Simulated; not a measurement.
# H8Ba4, a composed functional: a self-consistent calculation at fixed positions

Program: an electronic-structure code (development build), plane waves with its own PAW datasets. The cell is strained, with displaced atoms. It was generated, and needn't be a real material.

## Input

Lengths are in Å, energies in eV and positions fractional. Keys for the starting density, mixing and convergence are left out.

```yaml
crystal:
  lattice:
    - [6.863302, -0.005757, 0.06435]
    - [-0.003533, 4.258029, 0.024102]
    - [0.074449, 0.04544, 7.945899]
  atoms:
    - { symbol: H, position: [0.0458, 0.233139, 0.170301] }
    - { symbol: H, position: [0.460073, 0.748409, 0.674066] }
    - { symbol: H, position: [0.543052, 0.256678, 0.318094] }
    - { symbol: H, position: [0.950966, 0.759675, 0.826917] }
    - { symbol: Ba, position: [0.260618, 0.255046, 0.89227] }
    - { symbol: Ba, position: [0.246966, 0.755117, 0.393253] }
    - { symbol: Ba, position: [0.75243, 0.252208, 0.605926] }
    - { symbol: Ba, position: [0.738042, 0.748201, 0.104285] }
    - { symbol: H, position: [0.641526, 0.246619, 0.916826] }
    - { symbol: H, position: [0.863623, 0.747006, 0.41258] }
    - { symbol: H, position: [0.150399, 0.247145, 0.590001] }
    - { symbol: H, position: [0.356302, 0.748466, 0.091048] }
kpoints:
  mp_grid: { grid: [3, 4, 3], shift: [0.0, 0.0, 0.5] }
magnetization:
  spin_polarized: false
scf:
  occupations: { method: fermi_dirac }
  lower_state_search: "off"
hamiltonian:
  pseudopotentials: { kind: paw }
  xc: { exchange: rpw86, correlation: vwn5 }
basis:
  ecutwfc: 420
```

## Result

- Free energy: -24422.7316 eV per cell, -2035.2276 eV per atom (its zero depends on the PAW datasets)
- Energy extrapolated to zero smearing: -24422.7316 eV per cell
- Valence electrons: 48
- k-points at the start of the run: 19
- Spin: not polarised

Electrons near each atom are the smooth valence density's integral over a sphere (radii in Å: H 0.66, Ba 1.40). The spheres may overlap, only waves up to 11 Å⁻¹ are summed, and the values aren't ionic charges.

| Atom | Electrons |
|---|---|
| H 1 | 0.66 |
| H 2 | 0.66 |
| H 3 | 0.66 |
| H 4 | 0.66 |
| Ba 5 | 7.33 |
| Ba 6 | 7.33 |
| Ba 7 | 7.32 |
| Ba 8 | 7.33 |
| H 9 | 0.70 |
| H 10 | 0.69 |
| H 11 | 0.69 |
| H 12 | 0.70 |

Long-wave Fourier components of the smooth valence density, as its integral over the cell times exp(-iG·r), in electrons:

| h k l | d, Å | Re | Im |
|---|---|---|---|
| 0 0 1 | 7.944 | 0.12 | 0.05 |
| 1 0 0 | 6.862 | -0.85 | -0.03 |
| 1 0 1 | 5.242 | -1.44 | 0.16 |
| 1 0 -1 | 5.146 | -1.27 | 0.11 |
| 0 0 2 | 3.972 | 4.31 | -0.08 |
| 0 1 1 | 3.771 | 10.4 | -0.19 |
| 0 1 -1 | 3.735 | -10.5 | 0.16 |
| 1 -1 0 | 3.621 | 0.28 | -0.19 |
| 1 1 0 | 3.615 | 0.16 | -0.09 |
| 1 0 2 | 3.466 | 13.3 | 0.38 |
| 2 0 0 | 3.431 | -14.7 | -0.07 |
| 1 0 -2 | 3.410 | -13.0 | 0.08 |
| 1 1 1 | 3.315 | -11.1 | -0.06 |
| 1 -1 1 | 3.295 | 10.7 | 0.44 |

This state isn't known to be the ground state.
